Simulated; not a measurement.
# Y2Ru4, r2SCAN: a self-consistent calculation at fixed positions

Program: an electronic-structure code (development build), plane waves with its own PAW datasets. The cell is a crystal's, with a point defect. It was generated, and needn't be a real material.

## Input

Lengths are in Å, energies in eV and positions fractional. Keys for the starting density, mixing and convergence are left out.

```yaml
crystal:
  lattice:
    - [-0.035531, 3.749953, 3.763617]
    - [3.706791, -0.008495, 3.736581]
    - [3.716566, 3.732692, -0.01827]
  atoms:
    - { symbol: "Y", position: [0.626935, 0.617229, 0.640462] }
    - { symbol: Ru, position: [0.118228, 0.644272, 0.631642] }
    - { symbol: Ru, position: [0.652743, 0.617097, 0.125664] }
    - { symbol: Ru, position: [0.619533, 0.130225, 0.618798] }
    - { symbol: Ru, position: [0.004609, 0.013731, 0.993892] }
    - { symbol: "Y", position: [0.241708, 0.25511, 0.253573] }
kpoints:
  mp_grid: { grid: [4, 4, 4], shift: [0.0, 0.5, 0.5] }
magnetization:
  spin_polarized: false
scf:
  occupations: { method: fermi_dirac }
  lower_state_search: "off"
hamiltonian:
  pseudopotentials: { kind: paw }
  xc: r2scan
basis:
  ecutwfc: 500
```

## Result

- Free energy: -31280.6732 eV per cell, -5213.4455 eV per atom (its zero depends on the PAW datasets)
- Energy extrapolated to zero smearing: -31280.5316 eV per cell
- Valence electrons: 86
- k-points at the start of the run: 32
- Spin: not polarised

Electrons near each atom are the smooth valence density's integral over a sphere (radii in Å: Y 1.40, Ru 1.40). The spheres may overlap, only waves up to 11 Å⁻¹ are summed, and the values aren't ionic charges.

| Atom | Electrons |
|---|---|
| Y 1 | 9.53 |
| Ru 2 | 15.31 |
| Ru 3 | 15.32 |
| Ru 4 | 15.31 |
| Ru 5 | 14.83 |
| Y 6 | 8.98 |

Long-wave Fourier components of the smooth valence density, as its integral over the cell times exp(-iG·r), in electrons:

| h k l | d, Å | Re | Im |
|---|---|---|---|
| 1 0 0 | 4.355 | 0.54 | 7.90 |
| 0 0 1 | 4.328 | -1.27 | 7.65 |
| 0 1 0 | 4.313 | -1.75 | 5.64 |
| 1 1 1 | 4.300 | -10.1 | -13.0 |
| 1 1 0 | 3.759 | 4.54 | 3.38 |
| 1 0 1 | 3.745 | 7.08 | 4.59 |
| 0 1 1 | 3.729 | 2.13 | 4.73 |
| 1 0 -1 | 2.664 | 9.17 | 0.84 |
| 2 1 1 | 2.656 | 16.6 | -1.56 |
| 1 -1 0 | 2.652 | 8.86 | -3.30 |
| 0 1 -1 | 2.650 | 8.85 | -0.96 |
| 1 1 2 | 2.634 | 16.9 | 0.73 |
| 1 2 1 | 2.632 | 16.5 | -4.17 |
| 2 1 0 | 2.275 | 15.7 | 8.11 |

This state isn't known to be the ground state.
